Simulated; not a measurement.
# TeAg, PBE: a self-consistent calculation at fixed positions

Program: an electronic-structure code (development build), plane waves with its own PAW datasets. The system is an isolated atom, molecule or cluster in a periodic box.

## Input

Lengths are in Å, energies in eV and positions fractional. Keys for the starting density, mixing and convergence are left out.

```yaml
crystal:
  lattice:
    - [8.224037, 0.0, 0.0]
    - [0.0, 8.973666, 0.0]
    - [0.0, 0.0, 9.021318]
  atoms:
    - { symbol: Te, position: [0.910838, 0.122222, 0.566593] }
    - { symbol: Ag, position: [0.978844, 0.790881, 0.573287] }
kpoints:
  mp_grid: { grid: [1, 1, 1], shift: [0.0, 0.0, 0.0] }
magnetization:
  spin_polarized: false
scf:
  occupations: { method: fermi_dirac }
  lower_state_search: "off"
hamiltonian:
  pseudopotentials: { kind: paw }
  xc: pbe
basis:
  ecutwfc: 420
```

## Result

- Free energy: -14567.2471 eV per cell, -7283.6236 eV per atom (its zero depends on the PAW datasets)
- Energy extrapolated to zero smearing: -14567.1346 eV per cell
- Valence electrons: 35
- k-points at the start of the run: 1
- Spin: not polarised

Electrons near each atom are the smooth valence density's integral over a sphere (radii in Å: Te 1.40, Ag 1.40). The spheres may overlap, only waves up to 11 Å⁻¹ are summed, and the values aren't ionic charges.

| Atom | Electrons |
|---|---|
| Te 1 | 13.87 |
| Ag 2 | 17.77 |

Long-wave Fourier components of the smooth valence density, as its integral over the cell times exp(-iG·r), in electrons:

| h k l | d, Å | Re | Im |
|---|---|---|---|
| 0 0 1 | 9.021 | -29.7 | 14.0 |
| 0 1 0 | 8.974 | 15.5 | 6.84 |
| 1 0 0 | 8.224 | 30.1 | 10.2 |
| 0 1 1 | 6.362 | -16.6 | 0.18 |
| 0 1 -1 | 6.362 | -9.82 | -12.0 |
| 1 0 1 | 6.078 | -29.6 | 3.48 |
| 1 0 -1 | 6.078 | -21.7 | -20.9 |
| 1 1 0 | 6.063 | 15.7 | 13.9 |
| 1 -1 0 | 6.063 | 9.92 | -2.18 |
| 1 1 1 | 5.032 | -19.4 | -5.89 |
| 1 1 -1 | 5.032 | -7.33 | -18.0 |
| 1 -1 1 | 5.032 | -6.93 | 5.95 |
| 1 -1 -1 | 5.032 | -9.99 | -2.14 |
| 0 0 2 | 4.511 | 17.6 | -21.5 |

This state isn't known to be the ground state.
